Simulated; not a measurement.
# Cu2Na4O4, a composed functional: a self-consistent calculation at fixed positions

Program: an electronic-structure code (development build), plane waves with its own PAW datasets. The cell is a slab in vacuum. It was generated, and needn't be a real material.

## Input

Lengths are in Å, energies in eV and positions fractional. Keys for the starting density, mixing and convergence are left out.

```yaml
crystal:
  lattice:
    - [6.591335, 0.0, 0.0]
    - [0.004976, 8.24349, 0.0]
    - [0.0, 0.0, 18.60557423]
  atoms:
    - { symbol: Cu, position: [0.850524, 0.993716, 0.4829821] }
    - { symbol: Cu, position: [0.43765, 0.4948, 0.51604774] }
    - { symbol: Na, position: [0.284875, 0.158919, 0.46989701] }
    - { symbol: Na, position: [0.002864, 0.646413, 0.5388555] }
    - { symbol: Na, position: [0.829671, 0.317292, 0.50059221] }
    - { symbol: Na, position: [0.444483, 0.830127, 0.50918382] }
    - { symbol: O, position: [0.163671, 0.397667, 0.49711902] }
    - { symbol: O, position: [0.107178, 0.911568, 0.50843114] }
    - { symbol: O, position: [0.668827, 0.594264, 0.54314767] }
    - { symbol: O, position: [0.608349, 0.097319, 0.45685233] }
kpoints:
  mp_grid: { grid: [3, 3, 1], shift: [0.5, 0.5, 0.0] }
magnetization:
  spin_polarized: false
scf:
  occupations: { method: gaussian, width: 0.0233 }
  lower_state_search: "off"
hamiltonian:
  pseudopotentials: { kind: paw }
  xc: { exchange: r2scan, correlation: pbesol }
efield:
  axis: 3
  dipole_correction: true
basis:
  ecutwfc: 500
```

## Result

- Free energy: -21509.2973 eV per cell, -2150.9297 eV per atom (its zero depends on the PAW datasets)
- Energy extrapolated to zero smearing: -21509.2865 eV per cell
- Valence electrons: 98
- k-points at the start of the run: 5
- Spin: not polarised

Electrons near each atom are the smooth valence density's integral over a sphere (radii in Å: Cu 1.40, Na 1.40, O 0.95). The spheres may overlap, only waves up to 11 Å⁻¹ are summed, and the values aren't ionic charges.

| Atom | Electrons |
|---|---|
| Cu 1 | 18.74 |
| Cu 2 | 18.72 |
| Na 3 | 8.42 |
| Na 4 | 8.32 |
| Na 5 | 8.28 |
| Na 6 | 8.25 |
| O 7 | 5.55 |
| O 8 | 5.56 |
| O 9 | 5.57 |
| O 10 | 5.54 |

Long-wave Fourier components of the smooth valence density, as its integral over the cell times exp(-iG·r), in electrons:

| h k l | d, Å | Re | Im |
|---|---|---|---|
| 0 0 1 | 18.606 | -96.0 | 1.09 |
| 0 0 2 | 9.303 | 90.5 | -2.07 |
| 0 1 0 | 8.243 | 0.28 | -1.11 |
| 0 1 1 | 7.537 | -5.51 | -6.68 |
| 0 1 -1 | 7.537 | 4.87 | 9.05 |
| 1 0 0 | 6.591 | -3.10 | 3.94 |
| 1 0 1 | 6.213 | 3.57 | -3.92 |
| 1 0 -1 | 6.213 | 2.36 | -3.42 |
| 0 0 3 | 6.202 | -82.1 | 2.85 |
| 0 1 2 | 6.170 | 10.3 | 13.6 |
| 0 1 -2 | 6.170 | -9.44 | -16.4 |
| 1 0 2 | 5.378 | -3.82 | 3.53 |
| 1 0 -2 | 5.378 | -1.35 | 2.32 |
| 1 1 0 | 5.149 | 14.9 | 12.2 |

This state isn't known to be the ground state.
